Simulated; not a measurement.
# Sr2Mg2F8, a composed functional: a self-consistent calculation at fixed positions

Program: an electronic-structure code (development build), plane waves with its own PAW datasets. The cell matches entry 7218677 of the Crystallography Open Database, at 1.015 times its volume per atom.

## Input

Lengths are in Å, energies in eV and positions fractional. Keys for the starting density, mixing and convergence are left out.

```yaml
crystal:
  lattice:
    - [3.956506, 0.0, 0.0]
    - [1.978253, -7.279891, 0.0]
    - [0.0, 0.0, -5.665934]
  atoms:
    - { symbol: Sr, position: [0.34183, 0.31634, 0.95382] }
    - { symbol: Sr, position: [0.65817, 0.68366, 0.45382] }
    - { symbol: Mg, position: [0.9165, 0.167, 0.4052] }
    - { symbol: Mg, position: [0.0835, 0.833, 0.9052] }
    - { symbol: F, position: [0.8398, 0.3204, 0.687] }
    - { symbol: F, position: [0.1602, 0.6796, 0.187] }
    - { symbol: F, position: [0.0327, 0.9346, 0.5709] }
    - { symbol: F, position: [0.9673, 0.0654, 0.0709] }
    - { symbol: F, position: [0.7999, 0.4002, 0.2131] }
    - { symbol: F, position: [0.2001, 0.5998, 0.7131] }
    - { symbol: F, position: [0.4157, 0.1686, 0.387] }
    - { symbol: F, position: [0.5843, 0.8314, 0.887] }
kpoints:
  mp_grid: { grid: [5, 3, 3], shift: [0.5, 0.0, 0.0] }
magnetization:
  spin_polarized: false
scf:
  occupations: { method: fermi_dirac }
  lower_state_search: "off"
hamiltonian:
  pseudopotentials: { kind: paw }
  xc: { exchange: { b88: 0.22, rpw86: 0.78 }, correlation: vwn5 }
basis:
  ecutwfc: 420
```

## Result

- Free energy: -17740.9370 eV per cell, -1478.4114 eV per atom (its zero depends on the PAW datasets)
- Energy extrapolated to zero smearing: -17740.9370 eV per cell
- Valence electrons: 96
- k-points at the start of the run: 16
- Spin: not polarised

Electrons near each atom are the smooth valence density's integral over a sphere (radii in Å: Sr 1.40, Mg 1.40, F 0.96). The spheres may overlap, only waves up to 11 Å⁻¹ are summed, and the values aren't ionic charges.

| Atom | Electrons |
|---|---|
| Sr 1 | 7.99 |
| Sr 2 | 7.99 |
| Mg 3 | 9.98 |
| Mg 4 | 9.98 |
| F 5 | 6.77 |
| F 6 | 6.77 |
| F 7 | 6.78 |
| F 8 | 6.78 |
| F 9 | 6.77 |
| F 10 | 6.77 |
| F 11 | 6.77 |
| F 12 | 6.77 |

Long-wave Fourier components of the smooth valence density, as its integral over the cell times exp(-iG·r), in electrons:

| h k l | d, Å | Re | Im |
|---|---|---|---|
| 0 1 0 | 7.280 | 4.57 | 0.00 |
| 0 1 1 | 4.471 | -10.6 | 6.70 |
| 0 1 -1 | 4.471 | 10.6 | 6.70 |
| 1 0 0 | 3.818 | 18.8 | 0.00 |
| 1 1 0 | 3.818 | 18.8 | 0.00 |
| 0 2 0 | 3.640 | -17.3 | 0.00 |
| 1 0 1 | 3.166 | 5.33 | -8.69 |
| 1 0 -1 | 3.166 | -5.33 | -8.69 |
| 1 1 1 | 3.166 | -5.33 | 8.69 |
| 1 1 -1 | 3.166 | 5.33 | 8.69 |
| 1 2 0 | 3.067 | -1.50 | 0.00 |
| 1 -1 0 | 3.067 | -1.50 | 0.00 |
| 0 2 1 | 3.062 | -16.4 | 16.0 |
| 0 2 -1 | 3.062 | 16.4 | 16.0 |

This state isn't known to be the ground state.
